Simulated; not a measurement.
# Bi2O9SrTa2, a composed functional: a self-consistent calculation at fixed positions

Program: an electronic-structure code (development build), plane waves with its own PAW datasets. The cell is disordered. It was generated, and needn't be a real material.

## Input

Lengths are in Å, energies in eV and positions fractional. Keys for the starting density, mixing and convergence are left out.

```yaml
crystal:
  lattice:
    - [6.500676, -0.537006, -1.002369]
    - [-0.227457, 5.198707, 0.10199]
    - [-0.378814, -0.167915, 6.344406]
  atoms:
    - { symbol: Bi, position: [0.802211, 0.626797, 0.555761] }
    - { symbol: Bi, position: [0.226656, 0.872393, 0.712085] }
    - { symbol: O, position: [0.356992, 0.464303, 0.751487] }
    - { symbol: O, position: [0.376891, 0.17989, 0.988956] }
    - { symbol: O, position: [0.949706, 0.071838, 0.49197] }
    - { symbol: Sr, position: [0.527857, 0.078647, 0.39033] }
    - { symbol: O, position: [0.312871, 0.598842, 0.385867] }
    - { symbol: O, position: [0.560435, 0.175448, 0.813296] }
    - { symbol: O, position: [0.885524, 0.863657, 0.888062] }
    - { symbol: O, position: [0.591536, 0.837207, 0.758935] }
    - { symbol: O, position: [0.118377, 0.131517, 0.280909] }
    - { symbol: O, position: [0.151773, 0.356466, 0.513619] }
    - { symbol: Ta, position: [0.655079, 0.563467, 0.074934] }
    - { symbol: Ta, position: [0.031479, 0.33621, 0.919661] }
kpoints:
  mp_grid: { grid: [3, 4, 3], shift: [0.5, 0.0, 0.0] }
magnetization:
  spin_polarized: false
scf:
  occupations: { method: fermi_dirac }
  lower_state_search: "off"
hamiltonian:
  pseudopotentials: { kind: paw }
  xc: { exchange: r2scan, correlation: pbesol }
basis:
  ecutwfc: 500
```

## Result

- Free energy: -53424.8055 eV per cell, -3816.0575 eV per atom (its zero depends on the PAW datasets)
- Energy extrapolated to zero smearing: -53424.6704 eV per cell
- Valence electrons: 120
- k-points at the start of the run: 19
- Spin: not polarised

Electrons near each atom are the smooth valence density's integral over a sphere (radii in Å: Bi 1.40, O 0.95, Sr 1.40, Ta 1.40). The spheres may overlap, only waves up to 11 Å⁻¹ are summed, and the values aren't ionic charges.

| Atom | Electrons |
|---|---|
| Bi 1 | 12.85 |
| Bi 2 | 12.67 |
| O 3 | 5.50 |
| O 4 | 5.55 |
| O 5 | 5.51 |
| Sr 6 | 8.06 |
| O 7 | 5.41 |
| O 8 | 5.45 |
| O 9 | 5.52 |
| O 10 | 5.54 |
| O 11 | 5.39 |
| O 12 | 5.34 |
| Ta 13 | 10.63 |
| Ta 14 | 10.51 |

Long-wave Fourier components of the smooth valence density, as the integral over the cell of the density times exp(-iG·r), in electrons:

| h k l | d, Å | Re | Im |
|---|---|---|---|
| 1 0 0 | 6.399 | -0.11 | -3.63 |
| 0 0 1 | 6.216 | -6.12 | 22.9 |
| 0 1 0 | 5.160 | -1.21 | -0.98 |
| 1 0 -1 | 5.017 | -8.68 | 2.30 |
| 1 -1 0 | 4.302 | 13.0 | -3.01 |
| 1 0 1 | 4.053 | -2.86 | 4.45 |
| 0 1 -1 | 4.033 | 5.87 | -11.6 |
| 0 1 1 | 3.910 | -12.0 | -4.91 |
| 1 1 0 | 3.782 | -12.2 | -8.84 |
| 1 -1 -1 | 3.744 | 1.50 | 1.12 |
| 1 1 -1 | 3.466 | 3.10 | -0.17 |
| 1 -1 1 | 3.361 | 6.05 | -9.40 |
| 2 0 0 | 3.200 | -1.95 | -4.15 |
| 2 0 -1 | 3.125 | 14.2 | -1.33 |

This state isn't known to be the ground state.
